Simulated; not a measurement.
# Cr8Ti4, PBEsol: a self-consistent calculation at fixed positions

Program: an electronic-structure code (development build), plane waves with its own PAW datasets. The cell is strained, with displaced atoms. It was generated, and needn't be a real material.

## Input

Lengths are in Å, energies in eV and positions fractional. Keys for the starting density, mixing and convergence are left out.

```yaml
crystal:
  lattice:
    - [4.913004, 0.142965, -0.00206]
    - [-2.332691, 4.017375, -0.001122]
    - [-0.003344, -0.004034, 8.266293]
  atoms:
    - { symbol: Cr, position: [0.804338, 0.629045, 0.248683] }
    - { symbol: Cr, position: [0.168869, 0.837442, 0.760938] }
    - { symbol: Cr, position: [0.322566, 0.173227, 0.241009] }
    - { symbol: Cr, position: [0.145719, 0.364896, 0.74174] }
    - { symbol: Cr, position: [0.828275, 0.190045, 0.239822] }
    - { symbol: Cr, position: [0.670237, 0.825932, 0.74619] }
    - { symbol: Cr, position: [0.007478, 0.009773, 0.989207] }
    - { symbol: Cr, position: [0.020963, 0.00585, 0.501694] }
    - { symbol: Ti, position: [0.345672, 0.670259, 0.054467] }
    - { symbol: Ti, position: [0.670706, 0.324662, 0.563374] }
    - { symbol: Ti, position: [0.340359, 0.659839, 0.444705] }
    - { symbol: Ti, position: [0.676352, 0.301151, 0.925402] }
kpoints:
  mp_grid: { grid: [4, 5, 2], shift: [0.0, 0.0, 0.5] }
magnetization:
  spin_polarized: false
scf:
  occupations: { method: fermi_dirac }
  lower_state_search: "off"
hamiltonian:
  pseudopotentials: { kind: paw }
  xc: pbesol
basis:
  ecutwfc: 420
```

## Result

- Free energy: -36688.7993 eV per cell, -3057.3999 eV per atom (its zero depends on the PAW datasets)
- Energy extrapolated to zero smearing: -36688.6048 eV per cell
- Valence electrons: 160
- k-points at the start of the run: 20
- Spin: not polarised

Electrons near each atom are the smooth valence density's integral over a sphere (radii in Å: Cr 1.40, Ti 1.40). The spheres may overlap, only waves up to 11 Å⁻¹ are summed, and the values aren't ionic charges.

| Atom | Electrons |
|---|---|
| Cr 1 | 13.97 |
| Cr 2 | 14.10 |
| Cr 3 | 13.83 |
| Cr 4 | 14.06 |
| Cr 5 | 13.96 |
| Cr 6 | 13.88 |
| Cr 7 | 13.83 |
| Cr 8 | 13.71 |
| Ti 9 | 10.94 |
| Ti 10 | 10.96 |
| Ti 11 | 10.92 |
| Ti 12 | 11.02 |

Long-wave Fourier components of the smooth valence density, as its integral over the cell times exp(-iG·r), in electrons:

| h k l | d, Å | Re | Im |
|---|---|---|---|
| 0 0 1 | 8.266 | 1.27 | 2.86 |
| 1 0 0 | 4.321 | 15.2 | 0.51 |
| 0 0 2 | 4.133 | -19.0 | -0.86 |
| 1 -1 0 | 4.100 | 10.3 | 1.58 |
| 0 1 0 | 4.083 | 11.4 | -3.32 |
| 1 0 -1 | 3.831 | -6.83 | -2.77 |
| 1 0 1 | 3.827 | 7.67 | 4.11 |
| 1 -1 -1 | 3.673 | 7.58 | 3.42 |
| 1 -1 1 | 3.673 | -11.2 | -1.98 |
| 0 1 -1 | 3.663 | 13.2 | -3.45 |
| 0 1 1 | 3.660 | -7.89 | 2.50 |
| 1 0 -2 | 2.988 | -1.59 | -5.23 |
| 1 0 2 | 2.985 | -0.61 | -2.94 |
| 1 -1 -2 | 2.911 | -0.41 | 3.03 |

This state isn't known to be the ground state.
